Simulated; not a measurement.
# Cs4Sn2As4, PBE: a self-consistent calculation at fixed positions

Program: an electronic-structure code (development build), plane waves with its own PAW datasets. The cell is strained, with displaced atoms. It was generated, and needn't be a real material.

## Input

Lengths are in Å, energies in eV and positions fractional. Keys for the starting density, mixing and convergence are left out.

```yaml
crystal:
  lattice:
    - [-0.005904, 0.080176, 7.050289]
    - [7.37326, -3.848547, 3.474336]
    - [7.404036, 3.89569, -3.486782]
  atoms:
    - { symbol: Cs, position: [0.340176, 0.017207, 0.699109] }
    - { symbol: Cs, position: [0.666123, 0.984549, 0.314038] }
    - { symbol: Cs, position: [0.170561, 0.686687, 0.015017] }
    - { symbol: Cs, position: [0.822852, 0.320418, 0.980074] }
    - { symbol: Sn, position: [0.270841, 0.483838, 0.503316] }
    - { symbol: Sn, position: [0.740251, 0.497727, 0.505707] }
    - { symbol: As, position: [0.324847, 0.780809, 0.426119] }
    - { symbol: As, position: [0.667421, 0.231969, 0.578072] }
    - { symbol: As, position: [0.167221, 0.441402, 0.767467] }
    - { symbol: As, position: [0.838023, 0.566715, 0.238463] }
kpoints:
  mp_grid: { grid: [4, 3, 3], shift: [0.5, 0.5, 0.5] }
magnetization:
  spin_polarized: false
scf:
  occupations: { method: fermi_dirac }
  lower_state_search: "off"
hamiltonian:
  pseudopotentials: { kind: paw }
  xc: pbe
basis:
  ecutwfc: 420
```

## Result

- Free energy: -54160.2551 eV per cell, -5416.0255 eV per atom (its zero depends on the PAW datasets)
- Energy extrapolated to zero smearing: -54160.2535 eV per cell
- Valence electrons: 124
- k-points at the start of the run: 18
- Spin: not polarised

Electrons near each atom are the smooth valence density's integral over a sphere (radii in Å: Cs 1.40, Sn 1.40, As 1.40). The spheres may overlap, only waves up to 11 Å⁻¹ are summed, and the values aren't ionic charges.

| Atom | Electrons |
|---|---|
| Cs 1 | 6.69 |
| Cs 2 | 6.68 |
| Cs 3 | 6.68 |
| Cs 4 | 6.69 |
| Sn 5 | 12.32 |
| Sn 6 | 12.29 |
| As 7 | 13.97 |
| As 8 | 14.14 |
| As 9 | 13.96 |
| As 10 | 13.99 |

Long-wave Fourier components of the smooth valence density, as its integral over the cell times exp(-iG·r), in electrons:

| h k l | d, Å | Re | Im |
|---|---|---|---|
| 0 1 1 | 7.388 | 34.3 | 0.02 |
| 0 0 1 | 6.932 | -37.8 | 1.38 |
| 0 1 0 | 6.896 | -37.8 | -0.87 |
| 1 0 -1 | 6.367 | 2.08 | 0.66 |
| 1 1 0 | 6.358 | 1.36 | 0.78 |
| 1 0 0 | 5.297 | -1.92 | -0.21 |
| 1 1 -1 | 5.178 | 1.07 | -0.57 |
| 1 1 1 | 4.311 | -24.7 | 1.15 |
| 1 -1 -1 | 4.299 | 20.6 | 1.66 |
| 1 0 -2 | 4.252 | -26.6 | -1.06 |
| 1 2 0 | 4.229 | 24.5 | -2.11 |
| 0 1 2 | 4.180 | -23.7 | 0.30 |
| 0 2 1 | 4.156 | -20.4 | -2.62 |
| 1 -1 -2 | 4.041 | 3.88 | 0.12 |

This state isn't known to be the ground state.
